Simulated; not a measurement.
# O3Sb2Rb2, a composed functional: a self-consistent calculation at fixed positions

Program: an electronic-structure code (development build), plane waves with its own PAW datasets. The cell is a known structure type with other elements put in, then strained and with its atoms displaced. It was generated, and needn't be a real material.

## Input

Lengths are in Å, energies in eV and positions fractional. Keys for the starting density, mixing and convergence are left out.

```yaml
crystal:
  lattice:
    - [3.117361, 5.380771, 0.002442]
    - [-3.135248, 5.391098, 0.000488]
    - [0.007579, -3.58922, 5.180217]
  atoms:
    - { symbol: O, position: [0.954843, 0.041686, 0.50951] }
    - { symbol: O, position: [0.497724, 0.984632, 0.493763] }
    - { symbol: O, position: [0.018814, 0.518885, 0.5348] }
    - { symbol: Sb, position: [0.260212, 0.224331, 0.715059] }
    - { symbol: Sb, position: [0.769939, 0.762701, 0.268782] }
    - { symbol: Rb, position: [0.00492, 0.980214, 0.00655] }
    - { symbol: Rb, position: [0.502103, 0.474646, 0.477255] }
kpoints:
  mp_grid: { grid: [4, 4, 4], shift: [0.0, 0.5, 0.0] }
magnetization:
  spin_polarized: false
scf:
  occupations: { method: fermi_dirac }
  lower_state_search: "off"
hamiltonian:
  pseudopotentials: { kind: paw }
  xc: { exchange: { rpbe: 0.34, pbe: 0.66 }, correlation: pbesol }
basis:
  ecutwfc: 420
```

## Result

- Free energy: -21255.3082 eV per cell, -3036.4726 eV per atom (its zero depends on the PAW datasets)
- Energy extrapolated to zero smearing: -21255.2353 eV per cell
- Valence electrons: 66
- k-points at the start of the run: 32
- Spin: not polarised

Electrons near each atom are the smooth valence density's integral over a sphere (radii in Å: O 0.95, Sb 1.40, Rb 1.40). The spheres may overlap, only waves up to 11 Å⁻¹ are summed, and the values aren't ionic charges.

| Atom | Electrons |
|---|---|
| O 1 | 5.61 |
| O 2 | 5.62 |
| O 3 | 5.56 |
| Sb 4 | 13.08 |
| Sb 5 | 13.00 |
| Rb 6 | 7.47 |
| Rb 7 | 7.48 |

Long-wave Fourier components of the smooth valence density, as its integral over the cell times exp(-iG·r), in electrons:

| h k l | d, Å | Re | Im |
|---|---|---|---|
| 0 0 1 | 5.181 | -20.4 | -0.12 |
| 0 1 0 | 5.114 | 8.23 | -0.32 |
| 1 0 0 | 5.102 | 6.00 | 0.65 |
| 1 1 -1 | 5.088 | 5.86 | 0.64 |
| 0 1 -1 | 4.444 | -15.7 | 2.62 |
| 1 0 -1 | 4.433 | -15.1 | -0.14 |
| 1 1 0 | 4.428 | -15.5 | 3.43 |
| 0 1 1 | 3.157 | 21.5 | 2.65 |
| 1 0 1 | 3.155 | 22.5 | 0.21 |
| 1 1 -2 | 3.151 | 21.9 | -3.08 |
| 1 -1 0 | 3.126 | 21.2 | -1.10 |
| 1 2 -1 | 3.118 | 21.9 | 2.94 |
| 2 1 -1 | 3.109 | 22.0 | -5.89 |
| 0 1 -2 | 2.696 | 7.30 | -0.86 |

This state isn't known to be the ground state.
